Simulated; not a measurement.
# Pd3Sc, a composed functional: a self-consistent calculation at fixed positions

Program: an electronic-structure code (development build), plane waves with its own PAW datasets. The cell is strained, with displaced atoms. It was generated, and needn't be a real material.

## Input

Lengths are in Å, energies in eV and positions fractional. Keys for the starting density, mixing and convergence are left out.

```yaml
crystal:
  lattice:
    - [3.958814, -0.016077, 0.03989]
    - [-0.016077, 3.719359, -0.049524]
    - [0.03989, -0.049524, 3.828357]
  atoms:
    - { symbol: Pd, position: [0.986034, 0.490796, 0.498977], spin: 1.0 }
    - { symbol: Pd, position: [0.477481, 0.995834, 0.503627], spin: 1.0 }
    - { symbol: Pd, position: [0.498351, 0.524356, 0.981297], spin: 1.0 }
    - { symbol: Sc, position: [0.002755, 0.012765, 0.993423] }
kpoints:
  mp_grid: { grid: [3, 3, 3], shift: [0, 0, 0] }
magnetization:
  spin_polarized: true
scf:
  occupations: { method: cold, width: 0.0886 }
hamiltonian:
  pseudopotentials: { kind: paw }
  xc:
    exchange: pbe
    correlation: pbe
    exx: { coeff: 0.212, omega: 0.334 }
basis:
  ecutwfc: 420
```

## Result

The hybrid ran on the mesh above. Its free energy and density were then corrected to a 5×5×5 mesh, by adding the change that a PBE run showed between the two meshes.

- Free energy: -23063.8028 eV per cell, -5765.9507 eV per atom (its zero depends on the PAW datasets)
- Valence electrons: 65
- k-points at the start of the run: 14
- Spin: collinear
- Total spin moment of the cell: about 0.1 μB

Electrons near each atom are the smooth valence density's integral over a sphere (radii in Å: Pd 1.40, Sc 1.40). The spheres may overlap, only waves up to 11 Å⁻¹ are summed, and the values aren't ionic charges. The spin moments are the program's own, from other spheres that don't overlap.

| Atom | Electrons | Spin moment, μB |
|---|---|---|
| Pd 1 | 17.67 | 0.07 |
| Pd 2 | 17.67 | 0.07 |
| Pd 3 | 17.67 | -0.01 |
| Sc 4 | 9.89 | -0.01 |

Long-wave Fourier components of the smooth valence density, as its integral over the cell times exp(-iG·r), in electrons:

| h k l | d, Å | Re | Im |
|---|---|---|---|
| 1 0 0 | 3.958 | -6.14 | -1.04 |
| 0 0 1 | 3.827 | -6.27 | 2.14 |
| 0 1 0 | 3.718 | -5.94 | 1.03 |
| 1 0 1 | 2.780 | -5.03 | -0.98 |
| 1 0 -1 | 2.724 | -5.07 | 1.69 |
| 1 -1 0 | 2.721 | -5.08 | 0.55 |
| 0 1 -1 | 2.702 | -4.61 | 2.18 |
| 1 1 0 | 2.699 | -4.83 | -5.42 |
| 0 1 1 | 2.633 | -4.87 | 0.81 |
| 1 -1 1 | 2.253 | 30.4 | 4.03 |
| 1 1 -1 | 2.211 | 29.6 | -0.03 |
| 1 1 1 | 2.200 | 29.7 | 2.03 |
| 1 -1 -1 | 2.184 | 29.5 | 1.84 |
| 2 0 0 | 1.979 | 25.4 | 3.32 |

This state isn't known to be the ground state.
